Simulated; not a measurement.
# Au4Se8Na4, r2SCAN: a self-consistent calculation at fixed positions

Program: an electronic-structure code (development build), plane waves with its own PAW datasets. The cell is strained, with displaced atoms. It was generated, and needn't be a real material.

## Input

Lengths are in Å, energies in eV and positions fractional. Keys for the starting density, mixing and convergence are left out.

```yaml
crystal:
  lattice:
    - [6.99564, 0.026003, -0.112605]
    - [0.031147, 8.366791, 0.019536]
    - [-1.872033, 0.008566, 6.74588]
  atoms:
    - { symbol: Au, position: [0.262181, 0.662232, 0.037876] }
    - { symbol: Au, position: [0.790935, 0.141575, 0.524998] }
    - { symbol: Au, position: [0.797003, 0.375282, 0.028058] }
    - { symbol: Au, position: [0.201251, 0.870952, 0.490881] }
    - { symbol: Se, position: [0.415195, 0.813346, 0.270573] }
    - { symbol: Se, position: [0.600663, 0.319917, 0.253325] }
    - { symbol: Se, position: [0.640421, 0.174485, 0.782573] }
    - { symbol: Se, position: [0.434527, 0.667642, 0.743183] }
    - { symbol: Na, position: [0.336654, 0.37886, 0.498032] }
    - { symbol: Na, position: [0.710217, 0.871295, 0.981086] }
    - { symbol: Na, position: [0.711292, 0.646325, 0.544945] }
    - { symbol: Na, position: [0.286836, 0.129039, 0.988954] }
    - { symbol: Se, position: [0.004406, 0.567999, 0.25371] }
    - { symbol: Se, position: [0.022942, 0.09119, 0.26782] }
    - { symbol: Se, position: [0.013682, 0.390976, 0.788797] }
    - { symbol: Se, position: [0.910277, 0.931286, 0.715934] }
kpoints:
  mp_grid: { grid: [3, 2, 3], shift: [0.5, 0.5, 0.0] }
magnetization:
  spin_polarized: false
scf:
  occupations: { method: fermi_dirac }
  lower_state_search: "off"
hamiltonian:
  pseudopotentials: { kind: paw }
  xc: r2scan
basis:
  ecutwfc: 500
```

## Result

- Free energy: -102438.4353 eV per cell, -6402.4022 eV per atom (its zero depends on the PAW datasets)
- Energy extrapolated to zero smearing: -102438.3880 eV per cell
- Valence electrons: 240
- k-points at the start of the run: 9
- Spin: not polarised

Electrons near each atom are the smooth valence density's integral over a sphere (radii in Å: Au 1.40, Se 1.40, Na 1.40). The spheres may overlap, only waves up to 11 Å⁻¹ are summed, and the values aren't ionic charges.

| Atom | Electrons |
|---|---|
| Au 1 | 18.02 |
| Au 2 | 18.14 |
| Au 3 | 18.01 |
| Au 4 | 17.81 |
| Se 5 | 15.53 |
| Se 6 | 15.17 |
| Se 7 | 15.24 |
| Se 8 | 15.00 |
| Na 9 | 8.23 |
| Na 10 | 8.31 |
| Na 11 | 8.31 |
| Na 12 | 8.21 |
| Se 13 | 14.95 |
| Se 14 | 14.97 |
| Se 15 | 14.91 |
| Se 16 | 15.26 |

Long-wave Fourier components of the smooth valence density, as the integral over the cell of the density times exp(-iG·r), in electrons:

| h k l | d, Å | Re | Im |
|---|---|---|---|
| 0 1 0 | 8.367 | 1.74 | -2.65 |
| 0 0 1 | 6.715 | -1.68 | -2.46 |
| 1 0 0 | 6.711 | 12.0 | 11.2 |
| 1 0 -1 | 5.605 | 15.7 | 2.36 |
| 1 1 0 | 5.256 | 55.2 | -7.67 |
| 0 1 1 | 5.249 | -21.5 | 2.54 |
| 0 1 -1 | 5.225 | -27.2 | -12.4 |
| 1 -1 0 | 5.213 | -42.9 | 17.2 |
| 1 1 -1 | 4.663 | -1.25 | -1.87 |
| 1 -1 -1 | 4.650 | 5.26 | -9.32 |
| 1 0 1 | 4.191 | -21.1 | -1.47 |
| 0 2 0 | 4.183 | -19.1 | 0.74 |
| 1 1 1 | 3.759 | -33.7 | -10.7 |
| 1 -1 1 | 3.735 | -45.6 | 14.5 |

This state isn't known to be the ground state.
